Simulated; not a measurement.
# As8Yb4Cu4, r2SCAN: a self-consistent calculation at fixed positions

Program: an electronic-structure code (development build), plane waves with its own PAW datasets. The cell is a known structure type with other elements put in, at an estimated volume. It was generated, and needn't be a real material.

## Input

Lengths are in Å, energies in eV and positions fractional. Keys for the starting density, mixing and convergence are left out.

```yaml
crystal:
  lattice:
    - [20.105823, 0.0, 0.0]
    - [0.0, 3.832252, 0.0]
    - [0.0, 0.0, 3.89093]
  atoms:
    - { symbol: As, position: [0.00161, 0.25, 0.2016] }
    - { symbol: As, position: [0.49839, 0.75, 0.7016] }
    - { symbol: As, position: [0.50161, 0.25, 0.2984] }
    - { symbol: As, position: [0.99839, 0.75, 0.7984] }
    - { symbol: Yb, position: [0.11571, 0.25, 0.7253] }
    - { symbol: Yb, position: [0.38429, 0.75, 0.2253] }
    - { symbol: Yb, position: [0.61571, 0.25, 0.7747] }
    - { symbol: Yb, position: [0.88429, 0.75, 0.2747] }
    - { symbol: Cu, position: [0.25021, 0.25, 0.2244] }
    - { symbol: Cu, position: [0.24979, 0.75, 0.7244] }
    - { symbol: Cu, position: [0.75021, 0.25, 0.2756] }
    - { symbol: Cu, position: [0.74979, 0.75, 0.7756] }
    - { symbol: As, position: [0.33884, 0.25, 0.7247] }
    - { symbol: As, position: [0.16116, 0.75, 0.2247] }
    - { symbol: As, position: [0.83884, 0.25, 0.7753] }
    - { symbol: As, position: [0.66116, 0.75, 0.2753] }
kpoints:
  mp_grid: { grid: [1, 5, 5], shift: [0.5, 0.5, 0.5] }
magnetization:
  spin_polarized: false
scf:
  occupations: { method: fermi_dirac }
  lower_state_search: standard
hamiltonian:
  pseudopotentials: { kind: paw }
  xc: r2scan
basis:
  ecutwfc: 500
```

## Result

- Free energy: -120676.8772 eV per cell, -7542.3048 eV per atom (its zero depends on the PAW datasets)
- Energy extrapolated to zero smearing: -120676.6116 eV per cell
- Valence electrons: 292
- k-points at the start of the run: 9
- Spin: not polarised

Electrons near each atom are the smooth valence density's integral over a sphere (radii in Å: As 1.40, Yb 1.40, Cu 1.40). The spheres may overlap, only waves up to 11 Å⁻¹ are summed, and the values aren't ionic charges.

| Atom | Electrons |
|---|---|
| As 1 | 14.16 |
| As 2 | 14.16 |
| As 3 | 14.16 |
| As 4 | 14.16 |
| Yb 5 | 22.05 |
| Yb 6 | 22.05 |
| Yb 7 | 22.05 |
| Yb 8 | 22.05 |
| Cu 9 | 18.48 |
| Cu 10 | 18.48 |
| Cu 11 | 18.48 |
| Cu 12 | 18.48 |
| As 13 | 14.25 |
| As 14 | 14.25 |
| As 15 | 14.25 |
| As 16 | 14.25 |

Long-wave Fourier components of the smooth valence density, as the integral over the cell of the density times exp(-iG·r), in electrons:

| h k l | d, Å | Re | Im |
|---|---|---|---|
| 2 0 0 | 10.053 | -31.0 | 0.00 |
| 4 0 0 | 5.027 | 8.20 | 0.00 |
| 1 0 1 | 3.820 | 9.06 | 0.00 |
| 1 0 -1 | 3.820 | 9.06 | 0.00 |
| 2 0 1 | 3.629 | 30.3 | 0.00 |
| 2 0 -1 | 3.629 | -30.3 | 0.00 |
| 2 1 0 | 3.581 | -32.0 | 0.00 |
| 2 -1 0 | 3.581 | 32.0 | 0.00 |
| 3 0 1 | 3.365 | 12.3 | 0.00 |
| 3 0 -1 | 3.365 | 12.3 | 0.00 |
| 6 0 0 | 3.351 | -0.05 | 0.00 |
| 4 0 1 | 3.077 | 45.3 | 0.00 |
| 4 0 -1 | 3.077 | -45.3 | 0.00 |
| 4 1 0 | 3.047 | -49.5 | 0.00 |

This state isn't known to be the ground state.
